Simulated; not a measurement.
# Ti, a composed functional: a self-consistent calculation at fixed positions

Program: an electronic-structure code (development build), plane waves with its own PAW datasets. The system is an isolated atom, molecule or cluster in a periodic box.

## Input

Lengths are in Å, energies in eV and positions fractional. Keys for the starting density, mixing and convergence are left out.

```yaml
crystal:
  lattice:
    - [11.036527, 0.0, 0.0]
    - [0.0, 10.617518, 0.0]
    - [0.0, 0.0, 10.70429]
  atoms:
    - { symbol: Ti, position: [0.5, 0.5, 0.5], spin: 2.0 }
kpoints:
  mp_grid: { grid: [1, 1, 1], shift: [0.0, 0.0, 0.0] }
magnetization:
  spin_polarized: true
scf:
  occupations: { method: gaussian, width: 0.0425 }
hamiltonian:
  pseudopotentials: { kind: paw }
  xc:
    exchange: { pbe: { weight: 1.0, kappa: 0.861, mu: 0.2589 } }
    correlation: lda
basis:
  ecutwfc: 420
```

## Result

- Free energy: -2530.8889 eV per cell, -2530.8889 eV per atom (its zero depends on the PAW datasets)
- Energy extrapolated to zero smearing: -2530.8889 eV per cell
- Valence electrons: 12
- k-points at the start of the run: 1 (the crystal's symmetry wasn't imposed)
- Spin: collinear
- Total spin moment of the cell: about 2.0 μB

Electrons near each atom are the smooth valence density's integral over a sphere (radii in Å: Ti 1.40). The spheres may overlap, only waves up to 11 Å⁻¹ are summed, and the values aren't ionic charges. The spin moments are the program's own, from other spheres that don't overlap.

| Atom | Electrons | Spin moment, μB |
|---|---|---|
| Ti 1 | 10.34 | 2.00 |

Long-wave Fourier components of the smooth valence density, as its integral over the cell times exp(-iG·r), in electrons:

| h k l | d, Å | Re | Im |
|---|---|---|---|
| 1 0 0 | 11.037 | -11.4 | 0.00 |
| 0 0 1 | 10.704 | -11.3 | 0.00 |
| 0 1 0 | 10.617 | -11.3 | 0.00 |
| 1 0 1 | 7.684 | 10.8 | 0.00 |
| 1 0 -1 | 7.684 | 10.8 | 0.00 |
| 1 1 0 | 7.652 | 10.8 | 0.00 |
| 1 -1 0 | 7.652 | 10.8 | 0.00 |
| 0 1 1 | 7.538 | 10.7 | 0.00 |
| 0 1 -1 | 7.538 | 10.7 | 0.00 |
| 1 1 1 | 6.225 | -10.2 | 0.00 |
| 1 1 -1 | 6.225 | -10.2 | 0.00 |
| 1 -1 1 | 6.225 | -10.3 | 0.00 |
| 1 -1 -1 | 6.225 | -10.2 | 0.00 |
| 2 0 0 | 5.518 | 9.90 | 0.00 |

This state isn't known to be the ground state.
